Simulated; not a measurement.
# CBr4, PBE: a self-consistent calculation at fixed positions

Program: an electronic-structure code (development build), plane waves with its own PAW datasets. The system is an isolated atom, molecule or cluster in a periodic box.

## Input

Lengths are in Å, energies in eV and positions fractional. Keys for the starting density, mixing and convergence are left out.

```yaml
crystal:
  lattice:
    - [12.133769, 0.0, 0.0]
    - [0.0, 12.336821, 0.0]
    - [0.0, 0.0, 12.095098]
  atoms:
    - { symbol: C, position: [0.520161668, 0.503322613, 0.51254135] }
    - { symbol: Br, position: [0.38721461, 0.569046077, 0.450620155] }
    - { symbol: Br, position: [0.61278539, 0.45261285, 0.388452614] }
    - { symbol: Br, position: [0.598823202, 0.619158563, 0.597872196] }
    - { symbol: Br, position: [0.483634076, 0.380841437, 0.611547386] }
kpoints:
  mp_grid: { grid: [1, 1, 1], shift: [0.0, 0.0, 0.0] }
magnetization:
  spin_polarized: false
scf:
  occupations: { method: fixed }
  lower_state_search: "off"
hamiltonian:
  pseudopotentials: { kind: paw }
  xc: pbe
basis:
  ecutwfc: 420
```

## Result

- Free energy: -11382.4710 eV per cell, -2276.4942 eV per atom (its zero depends on the PAW datasets)
- Valence electrons: 32
- k-points at the start of the run: 1
- Spin: not polarised

Electrons near each atom are the smooth valence density's integral over a sphere (radii in Å: C 1.06, Br 1.40). The spheres may overlap, only waves up to 11 Å⁻¹ are summed, and the values aren't ionic charges.

| Atom | Electrons |
|---|---|
| C 1 | 3.73 |
| Br 2 | 6.13 |
| Br 3 | 6.11 |
| Br 4 | 6.08 |
| Br 5 | 6.10 |

Long-wave Fourier components of the smooth valence density, as its integral over the cell times exp(-iG·r), in electrons:

| h k l | d, Å | Re | Im |
|---|---|---|---|
| 0 1 0 | 12.337 | -25.9 | 0.93 |
| 1 0 0 | 12.134 | -25.8 | 3.65 |
| 0 0 1 | 12.095 | -25.6 | 2.10 |
| 1 1 0 | 8.651 | 20.8 | -2.80 |
| 1 -1 0 | 8.651 | 20.8 | -2.92 |
| 0 1 1 | 8.637 | 20.8 | -1.73 |
| 0 1 -1 | 8.637 | 21.0 | -1.02 |
| 1 0 1 | 8.566 | 20.3 | -4.88 |
| 1 0 -1 | 8.566 | 21.0 | 0.47 |
| 1 1 1 | 7.036 | -17.4 | 0.50 |
| 1 1 -1 | 7.036 | -16.5 | 3.81 |
| 1 -1 1 | 7.036 | -16.3 | 5.00 |
| 1 -1 -1 | 7.036 | -16.9 | -2.63 |
| 0 2 0 | 6.168 | 12.5 | -1.28 |

This state isn't known to be the ground state.
